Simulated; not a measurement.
# AlS8Mo4, r2SCAN: a self-consistent calculation at fixed positions

Program: an electronic-structure code (development build), plane waves with its own PAW datasets. The cell is strained, with displaced atoms. It was generated, and needn't be a real material.

## Input

Lengths are in Å, energies in eV and positions fractional. Keys for the starting density, mixing and convergence are left out.

```yaml
crystal:
  lattice:
    - [-0.061881, 4.955183, 4.964434]
    - [4.721188, 0.090502, 4.812051]
    - [4.787394, 4.869006, 0.024295]
  atoms:
    - { symbol: Al, position: [0.998314, 0.991936, 0.983001] }
    - { symbol: S, position: [0.646476, 0.644034, 0.622807] }
    - { symbol: S, position: [0.08179, 0.627017, 0.635375] }
    - { symbol: S, position: [0.658962, 0.629268, 0.093309] }
    - { symbol: S, position: [0.653195, 0.082384, 0.618908] }
    - { symbol: S, position: [0.122438, 0.155164, 0.134821] }
    - { symbol: S, position: [0.620147, 0.139127, 0.140009] }
    - { symbol: S, position: [0.14125, 0.130433, 0.586508] }
    - { symbol: S, position: [0.12931, 0.584116, 0.1337] }
    - { symbol: Mo, position: [0.416918, 0.395307, 0.395972] }
    - { symbol: Mo, position: [0.787371, 0.402937, 0.427685] }
    - { symbol: Mo, position: [0.395835, 0.419163, 0.812317] }
    - { symbol: Mo, position: [0.370083, 0.784027, 0.428432] }
kpoints:
  mp_grid: { grid: [3, 4, 3], shift: [0.5, 0.5, 0.5] }
magnetization:
  spin_polarized: false
scf:
  occupations: { method: fermi_dirac }
  lower_state_search: "off"
hamiltonian:
  pseudopotentials: { kind: paw }
  xc: r2scan
basis:
  ecutwfc: 500
```

## Result

- Free energy: -27667.9085 eV per cell, -2128.3007 eV per atom (its zero depends on the PAW datasets)
- Energy extrapolated to zero smearing: -27667.8426 eV per cell
- Valence electrons: 107
- k-points at the start of the run: 18
- Spin: not polarised

Electrons near each atom are the smooth valence density's integral over a sphere (radii in Å: Al 1.40, S 1.32, Mo 1.40). The spheres may overlap, only waves up to 11 Å⁻¹ are summed, and the values aren't ionic charges.

| Atom | Electrons |
|---|---|
| Al 1 | 2.51 |
| S 2 | 5.74 |
| S 3 | 5.61 |
| S 4 | 5.52 |
| S 5 | 5.57 |
| S 6 | 5.40 |
| S 7 | 5.52 |
| S 8 | 5.55 |
| S 9 | 5.56 |
| Mo 10 | 12.99 |
| Mo 11 | 13.18 |
| Mo 12 | 12.89 |
| Mo 13 | 13.03 |

Long-wave Fourier components of the smooth valence density, as the integral over the cell of the density times exp(-iG·r), in electrons:

| h k l | d, Å | Re | Im |
|---|---|---|---|
| 1 0 0 | 5.705 | -20.6 | -7.83 |
| 1 1 1 | 5.609 | -21.4 | 10.4 |
| 0 0 1 | 5.574 | -24.5 | -7.03 |
| 0 1 0 | 5.473 | -24.8 | -8.26 |
| 1 1 0 | 4.872 | 14.6 | 1.11 |
| 1 0 1 | 4.864 | 11.5 | -0.61 |
| 0 1 1 | 4.784 | 6.93 | -1.37 |
| 2 1 1 | 3.507 | 4.96 | 3.16 |
| 1 0 -1 | 3.460 | 4.97 | -0.32 |
| 1 1 2 | 3.414 | 3.06 | -0.21 |
| 1 -1 0 | 3.408 | 4.43 | -0.41 |
| 0 1 -1 | 3.382 | 6.27 | -0.83 |
| 1 2 1 | 3.369 | 5.74 | -4.95 |
| 2 1 0 | 2.984 | 1.91 | -12.5 |

This state isn't known to be the ground state.
